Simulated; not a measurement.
# Nb3Mn3Si3, a composed functional: a self-consistent calculation at fixed positions

Program: an electronic-structure code (development build), plane waves with its own PAW datasets. The cell is a known structure type with other elements put in, at an estimated volume. It was generated, and needn't be a real material.

## Input

Lengths are in Å, energies in eV and positions fractional. Keys for the starting density, mixing and convergence are left out.

```yaml
crystal:
  lattice:
    - [6.499547, 0.0, 0.0]
    - [-3.249773, 5.628776, 0.0]
    - [0.0, 0.0, 3.60854]
  atoms:
    - { symbol: Nb, position: [0.582, 0.0, 0.5] }
    - { symbol: Nb, position: [0.418, 0.418, 0.5] }
    - { symbol: Nb, position: [0.0, 0.582, 0.5] }
    - { symbol: Mn, position: [0.252, 0.0, 0.0] }
    - { symbol: Mn, position: [0.748, 0.748, 0.0] }
    - { symbol: Mn, position: [0.0, 0.252, 0.0] }
    - { symbol: Si, position: [0.3333, 0.6667, 0.0] }
    - { symbol: Si, position: [0.6667, 0.3333, 0.0] }
    - { symbol: Si, position: [0.0, 0.0, 0.5] }
kpoints:
  mp_grid: { grid: [2, 2, 4], shift: [0, 0, 0] }
magnetization:
  spin_polarized: false
scf:
  occupations: { method: fermi_dirac }
hamiltonian:
  pseudopotentials: { kind: paw }
  xc: { exchange: pbe, correlation: pbe, exx: { coeff: 0.154 } }
basis:
  ecutwfc: 420
```

## Result

The hybrid ran on the mesh above. Its free energy and density were then corrected to a 3×3×5 mesh, by adding the change that a PBE run showed between the two meshes.

- Free energy: -27264.7544 eV per cell, -3029.4172 eV per atom (its zero depends on the PAW datasets)
- Valence electrons: 96
- k-points at the start of the run: 9
- Spin: not polarised

Electrons near each atom are the smooth valence density's integral over a sphere (radii in Å: Nb 1.40, Mn 1.40, Si 1.40). The spheres may overlap, only waves up to 11 Å⁻¹ are summed, and the values aren't ionic charges.

| Atom | Electrons |
|---|---|
| Nb 1 | 11.27 |
| Nb 2 | 11.27 |
| Nb 3 | 11.27 |
| Mn 4 | 14.82 |
| Mn 5 | 14.82 |
| Mn 6 | 14.82 |
| Si 7 | 3.90 |
| Si 8 | 3.90 |
| Si 9 | 3.88 |

Long-wave Fourier components of the smooth valence density, as its integral over the cell times exp(-iG·r), in electrons:

| h k l | d, Å | Re | Im |
|---|---|---|---|
| 0 1 0 | 5.629 | 5.24 | 0.00 |
| 1 0 0 | 5.629 | 5.24 | 0.00 |
| 1 -1 0 | 5.629 | 5.23 | 0.00 |
| 0 0 1 | 3.608 | 12.2 | 0.00 |
| 1 1 0 | 3.250 | -16.2 | -8.68 |
| 2 -1 0 | 3.250 | -16.2 | 8.68 |
| 1 -2 0 | 3.250 | -16.2 | -8.68 |
| 0 1 1 | 3.038 | 13.0 | 0.00 |
| 0 1 -1 | 3.038 | 13.0 | 0.00 |
| 1 0 1 | 3.038 | 13.0 | 0.00 |
| 1 0 -1 | 3.038 | 13.0 | 0.00 |
| 1 -1 1 | 3.038 | 13.0 | 0.00 |
| 1 -1 -1 | 3.038 | 13.0 | 0.00 |
| 0 2 0 | 2.814 | 2.62 | 0.00 |

This state isn't known to be the ground state.
